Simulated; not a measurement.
# Ge2Ni2OIn3As3, a composed functional: a self-consistent calculation at fixed positions

Program: an electronic-structure code (development build), plane waves with its own PAW datasets. The cell is a stack of two films. It was generated, and needn't be a real material.

## Input

Lengths are in Å, energies in eV and positions fractional. Keys for the starting density, mixing and convergence are left out.

```yaml
crystal:
  lattice:
    - [4.310615, 0.165235, 0.117602]
    - [2.331103, 4.339416, 0.082149]
    - [0.414448, 0.077338, 14.098455]
  atoms:
    - { symbol: Ge, position: [0.036497, 0.066697, 0.117601] }
    - { symbol: Ge, position: [0.260456, 0.629499, 0.181158] }
    - { symbol: Ni, position: [0.45566, 0.262712, 0.067791] }
    - { symbol: Ni, position: [0.855905, 0.403429, 0.224588] }
    - { symbol: O, position: [0.792365, 0.634403, 0.029154] }
    - { symbol: In, position: [0.617391, 0.268793, 0.398707] }
    - { symbol: In, position: [0.884588, 0.61819, 0.587857] }
    - { symbol: In, position: [0.284257, 0.856646, 0.851482] }
    - { symbol: As, position: [0.919242, 0.562143, 0.424072] }
    - { symbol: As, position: [0.284934, 0.947024, 0.684693] }
    - { symbol: As, position: [0.611814, 0.23753, 0.904665] }
kpoints:
  mp_grid: { grid: [5, 4, 2], shift: [0.0, 0.0, 0.0] }
magnetization:
  spin_polarized: false
scf:
  occupations: { method: fermi_dirac, width: 0.0361 }
  lower_state_search: "off"
hamiltonian:
  pseudopotentials: { kind: paw }
  xc: { exchange: r2scan, correlation: pbe }
basis:
  ecutwfc: 500
```

## Result

- Free energy: -52280.7591 eV per cell, -4752.7963 eV per atom (its zero depends on the PAW datasets)
- Energy extrapolated to zero smearing: -52280.7496 eV per cell
- Valence electrons: 154
- k-points at the start of the run: 22
- Spin: not polarised

Electrons near each atom are the smooth valence density's integral over a sphere (radii in Å: Ge 1.40, Ni 1.38, O 0.95, In 1.40, As 1.40). The spheres may overlap, only waves up to 11 Å⁻¹ are summed, and the values aren't ionic charges.

| Atom | Electrons |
|---|---|
| Ge 1 | 13.52 |
| Ge 2 | 13.38 |
| Ni 3 | 17.63 |
| Ni 4 | 17.75 |
| O 5 | 5.34 |
| In 6 | 11.44 |
| In 7 | 11.48 |
| In 8 | 11.47 |
| As 9 | 14.36 |
| As 10 | 14.10 |
| As 11 | 13.99 |

Long-wave Fourier components of the smooth valence density, as its integral over the cell times exp(-iG·r), in electrons:

| h k l | d, Å | Re | Im |
|---|---|---|---|
| 0 0 1 | 14.082 | 20.6 | -23.3 |
| 0 0 2 | 7.041 | 1.97 | -17.1 |
| 0 0 3 | 4.694 | -14.4 | -10.6 |
| 0 1 0 | 4.247 | -15.9 | -15.7 |
| 0 1 1 | 4.075 | -5.43 | 10.9 |
| 0 1 -1 | 4.057 | 33.3 | -51.4 |
| 1 1 0 | 3.961 | 8.91 | -6.71 |
| 1 1 1 | 3.869 | 30.0 | 6.86 |
| 1 1 -1 | 3.759 | 16.9 | 15.8 |
| 1 0 0 | 3.716 | 3.00 | 4.29 |
| 0 1 2 | 3.649 | 1.37 | -13.3 |
| 1 0 1 | 3.634 | -3.88 | -28.0 |
| 0 1 -2 | 3.624 | -10.4 | -5.64 |
| 1 0 -1 | 3.554 | -34.0 | 3.19 |

This state isn't known to be the ground state.
